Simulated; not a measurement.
# Pb2Rh4Hf2S8, a composed functional: a self-consistent calculation at fixed positions

Program: an electronic-structure code (development build), plane waves with its own PAW datasets. The cell is a known structure type with other elements put in, at an estimated volume. It was generated, and needn't be a real material.

## Input

Lengths are in Å, energies in eV and positions fractional. Keys for the starting density, mixing and convergence are left out.

```yaml
crystal:
  lattice:
    - [0.0, 7.81806912, 0.0]
    - [7.35501964, -3.90903507, 0.0]
    - [2.10192253, 0.0, -6.07237689]
  atoms:
    - { symbol: Pb, position: [0.62385, 0.0, 0.75] }
    - { symbol: Pb, position: [0.37615, 0.0, 0.25] }
    - { symbol: Rh, position: [0.62381, 0.4984, 0.76771] }
    - { symbol: Rh, position: [0.12541, 0.5016, 0.73229] }
    - { symbol: Rh, position: [0.37619, 0.5016, 0.23229] }
    - { symbol: Rh, position: [0.87459, 0.4984, 0.26771] }
    - { symbol: Hf, position: [0.1226, 0.0, 0.75] }
    - { symbol: Hf, position: [0.8774, 0.0, 0.25] }
    - { symbol: S, position: [0.2008, 0.1932, 0.9984] }
    - { symbol: S, position: [0.0076, 0.8068, 0.5016] }
    - { symbol: S, position: [0.7992, 0.8068, 0.0016] }
    - { symbol: S, position: [0.9924, 0.1932, 0.4984] }
    - { symbol: S, position: [0.4457, 0.2132, 0.5359] }
    - { symbol: S, position: [0.2325, 0.7868, 0.9641] }
    - { symbol: S, position: [0.5543, 0.7868, 0.4641] }
    - { symbol: S, position: [0.7675, 0.2132, 0.0359] }
kpoints:
  mp_grid: { grid: [3, 3, 3], shift: [0.0, 0.5, 0.0] }
magnetization:
  spin_polarized: false
scf:
  occupations: { method: methfessel_paxton, width: 0.1677 }
  lower_state_search: "off"
hamiltonian:
  pseudopotentials: { kind: paw }
  xc: { exchange: { b88: 0.37, slater: 0.63 }, correlation: pbe }
basis:
  ecutwfc: 420
```

## Result

- Free energy: -86566.4202 eV per cell, -5410.4013 eV per atom (its zero depends on the PAW datasets)
- Energy extrapolated to zero smearing: -86566.4173 eV per cell
- Valence electrons: 196
- k-points at the start of the run: 10
- Spin: not polarised

Electrons near each atom are the smooth valence density's integral over a sphere (radii in Å: Pb 1.40, Rh 1.40, Hf 1.40, S 1.32). The spheres may overlap, only waves up to 11 Å⁻¹ are summed, and the values aren't ionic charges.

| Atom | Electrons |
|---|---|
| Pb 1 | 11.97 |
| Pb 2 | 11.97 |
| Rh 3 | 15.62 |
| Rh 4 | 15.62 |
| Rh 5 | 15.62 |
| Rh 6 | 15.62 |
| Hf 7 | 24.28 |
| Hf 8 | 24.28 |
| S 9 | 5.35 |
| S 10 | 5.35 |
| S 11 | 5.35 |
| S 12 | 5.35 |
| S 13 | 5.27 |
| S 14 | 5.27 |
| S 15 | 5.27 |
| S 16 | 5.27 |

Long-wave Fourier components of the smooth valence density, as its integral over the cell times exp(-iG·r), in electrons:

| h k l | d, Å | Re | Im |
|---|---|---|---|
| 0 1 0 | 6.950 | 21.7 | 0.00 |
| 1 0 0 | 6.814 | 21.3 | 0.00 |
| 1 -1 0 | 6.814 | 21.3 | 0.00 |
| 1 0 1 | 4.944 | 16.9 | 0.00 |
| 1 -1 -1 | 4.944 | -16.9 | 0.00 |
| 1 0 -1 | 4.211 | -19.2 | 0.00 |
| 1 -1 1 | 4.211 | 19.2 | 0.00 |
| 1 1 0 | 3.986 | 16.6 | 0.00 |
| 1 -2 0 | 3.986 | 16.6 | 0.00 |
| 2 -1 0 | 3.909 | -1.46 | 0.00 |
| 1 1 1 | 3.869 | 19.4 | 0.00 |
| 1 -2 -1 | 3.869 | -19.4 | 0.00 |
| 0 2 0 | 3.475 | 81.4 | 0.00 |
| 2 0 0 | 3.407 | 1.48 | 0.00 |

This state isn't known to be the ground state.
